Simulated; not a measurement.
# Mg2S2O8Au, a composed functional: a self-consistent calculation at fixed positions

Program: an electronic-structure code (development build), plane waves with its own PAW datasets. The cell is a crystal's, with a point defect. It was generated, and needn't be a real material.

## Input

Lengths are in Å, energies in eV and positions fractional. Keys for the starting density, mixing and convergence are left out.

```yaml
crystal:
  lattice:
    - [2.707111, 4.097355, -0.01578]
    - [2.697877, -4.091292, 0.020044]
    - [-0.005353, 0.029529, -6.783385]
  atoms:
    - { symbol: Mg, position: [0.985144, 0.996352, 0.008633] }
    - { symbol: Mg, position: [0.006342, 0.992848, 0.492763] }
    - { symbol: S, position: [0.36968, 0.627606, 0.751252] }
    - { symbol: S, position: [0.62268, 0.362983, 0.246441] }
    - { symbol: O, position: [0.254099, 0.741939, 0.938668] }
    - { symbol: O, position: [0.746359, 0.256294, 0.444991] }
    - { symbol: O, position: [0.755386, 0.255316, 0.064394] }
    - { symbol: O, position: [0.25421, 0.747804, 0.553923] }
    - { symbol: O, position: [0.704771, 0.779573, 0.74855] }
    - { symbol: O, position: [0.289014, 0.217295, 0.252891] }
    - { symbol: O, position: [0.777007, 0.717661, 0.248457] }
    - { symbol: O, position: [0.23084, 0.27937, 0.744507] }
    - { symbol: Au, position: [0.778556, 0.373899, 0.806233] }
kpoints:
  mp_grid: { grid: [4, 4, 3], shift: [0.0, 0.0, 0.0] }
magnetization:
  spin_polarized: true
scf:
  occupations: { method: fermi_dirac }
hamiltonian:
  pseudopotentials: { kind: paw }
  xc:
    exchange: { pbe: { weight: 1.0, kappa: 0.529, mu: 0.2382 } }
    correlation: { pbe: 1.0 }
basis:
  ecutwfc: 420
```

## Result

- Free energy: -23344.6034 eV per cell, -1795.7387 eV per atom (its zero depends on the PAW datasets)
- Energy extrapolated to zero smearing: -23344.5739 eV per cell
- Valence electrons: 99
- k-points at the start of the run: 26
- Spin: collinear, with every site's spin moment under 0.01 μB

Electrons near each atom are the smooth valence density's integral over a sphere (radii in Å: Mg 1.40, S 1.32, O 0.95, Au 1.40). The spheres may overlap, only waves up to 11 Å⁻¹ are summed, and the values aren't ionic charges.

| Atom | Electrons |
|---|---|
| Mg 1 | 9.24 |
| Mg 2 | 9.21 |
| S 3 | 8.48 |
| S 4 | 8.35 |
| O 5 | 5.80 |
| O 6 | 5.72 |
| O 7 | 6.00 |
| O 8 | 5.72 |
| O 9 | 5.93 |
| O 10 | 5.90 |
| O 11 | 5.81 |
| O 12 | 5.83 |
| Au 13 | 18.34 |

Long-wave Fourier components of the smooth valence density, as its integral over the cell times exp(-iG·r), in electrons:

| h k l | d, Å | Re | Im |
|---|---|---|---|
| 0 0 1 | 6.783 | 5.45 | 15.0 |
| 1 0 0 | 4.516 | 12.3 | 15.0 |
| 0 1 0 | 4.506 | -0.04 | -10.3 |
| 1 -1 0 | 4.094 | 1.46 | -8.14 |
| 1 0 1 | 3.765 | 0.20 | 7.10 |
| 0 1 -1 | 3.764 | -1.15 | 6.65 |
| 1 0 -1 | 3.753 | 1.89 | 4.88 |
| 0 1 1 | 3.743 | -5.95 | -13.2 |
| 1 -1 1 | 3.519 | -10.1 | -11.9 |
| 1 -1 -1 | 3.492 | 2.63 | 9.77 |
| 0 0 2 | 3.392 | -5.49 | 7.86 |
| 0 1 -2 | 2.718 | 17.0 | 11.6 |
| 1 0 2 | 2.716 | 9.32 | -6.77 |
| 1 0 -2 | 2.707 | 21.4 | -8.65 |

This state isn't known to be the ground state.
